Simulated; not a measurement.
# PdO2Ge2, r2SCAN with spin-orbit coupling: a self-consistent calculation at fixed positions

Program: an electronic-structure code (development build), plane waves with its own PAW datasets. The cell is a known structure type with other elements put in, then strained and with its atoms displaced. It was generated, and needn't be a real material.

## Input

Lengths are in Å, energies in eV and positions fractional. Keys for the starting density, mixing and convergence are left out.

```yaml
crystal:
  lattice:
    - [0.000111, 2.999654, 4.2e-05]
    - [4.541995, 0.000169, -0.000487]
    - [2.271583, 1.499842, -4.93544]
  atoms:
    - { symbol: Pd, position: [0.042792, 0.965977, 0.993684], spin: 1, spin_axis: [0.6231, -0.75451, -0.20607] }
    - { symbol: O, position: [0.394377, 0.893216, 0.271924] }
    - { symbol: O, position: [0.562354, 0.120105, 0.768407] }
    - { symbol: Ge, position: [0.375744, 0.387475, 0.261425] }
    - { symbol: Ge, position: [0.606793, 0.667764, 0.764318] }
kpoints:
  mp_grid: { grid: [6, 4, 4], shift: [0.5, 0.0, 0.0] }
magnetization:
  noncollinear: true
  spin_orbit: true
scf:
  occupations: { method: cold, width: 0.0113 }
hamiltonian:
  pseudopotentials: { kind: paw_fr }
  xc: r2scan
basis:
  ecutwfc: 500
```

## Result

- Free energy: -16709.3986 eV per cell, -3341.8797 eV per atom (its zero depends on the PAW datasets)
- Energy extrapolated to zero smearing: -16709.3986 eV per cell
- Valence electrons: 58
- k-points at the start of the run: 96
- Spin: spinor wavefunctions
- Total spin moment of the cell: about (0.1, -0.1, 0.0) μB

Electrons near each atom are the smooth valence density's integral over a sphere (radii in Å: Pd 1.40, O 0.95, Ge 1.40). The spheres may overlap, only waves up to 11 Å⁻¹ are summed, and the values aren't ionic charges. The spin moments are the program's own, under a smooth weight round each atom that overlaps its neighbours', so an atom can show some of a neighbour's spin and they needn't add up to the total.

| Atom | Electrons | Spin moment (x, y, z), μB |
|---|---|---|
| Pd 1 | 18.46 | 0.02, -0.03, -0.01 |
| O 2 | 5.64 | 0.01, -0.02, -0.01 |
| O 3 | 5.92 | 0.01, -0.01, 0.00 |
| Ge 4 | 12.76 | 0.03, -0.03, -0.01 |
| Ge 5 | 12.90 | 0.02, -0.02, -0.01 |

Long-wave Fourier components of the smooth valence density, as its integral over the cell times exp(-iG·r), in electrons:

| h k l | d, Å | Re | Im |
|---|---|---|---|
| 0 0 1 | 4.935 | 15.1 | 0.56 |
| 0 1 1 | 4.126 | 3.27 | 6.76 |
| 0 1 0 | 4.126 | 7.34 | 5.16 |
| 1 0 0 | 2.870 | -10.5 | -4.73 |
| 1 0 1 | 2.870 | -5.89 | -2.28 |
| 0 1 2 | 2.665 | 14.4 | 1.24 |
| 0 1 -1 | 2.664 | 18.4 | 0.14 |
| 1 1 1 | 2.503 | 19.4 | -3.26 |
| 1 -1 0 | 2.503 | 17.7 | -2.13 |
| 0 0 2 | 2.468 | -14.3 | 5.43 |
| 0 2 1 | 2.271 | 29.1 | -4.15 |
| 1 1 2 | 2.232 | 11.9 | -0.40 |
| 1 -1 -1 | 2.232 | 8.86 | -3.90 |
| 1 1 0 | 2.232 | 5.97 | -0.56 |

This state isn't known to be the ground state.
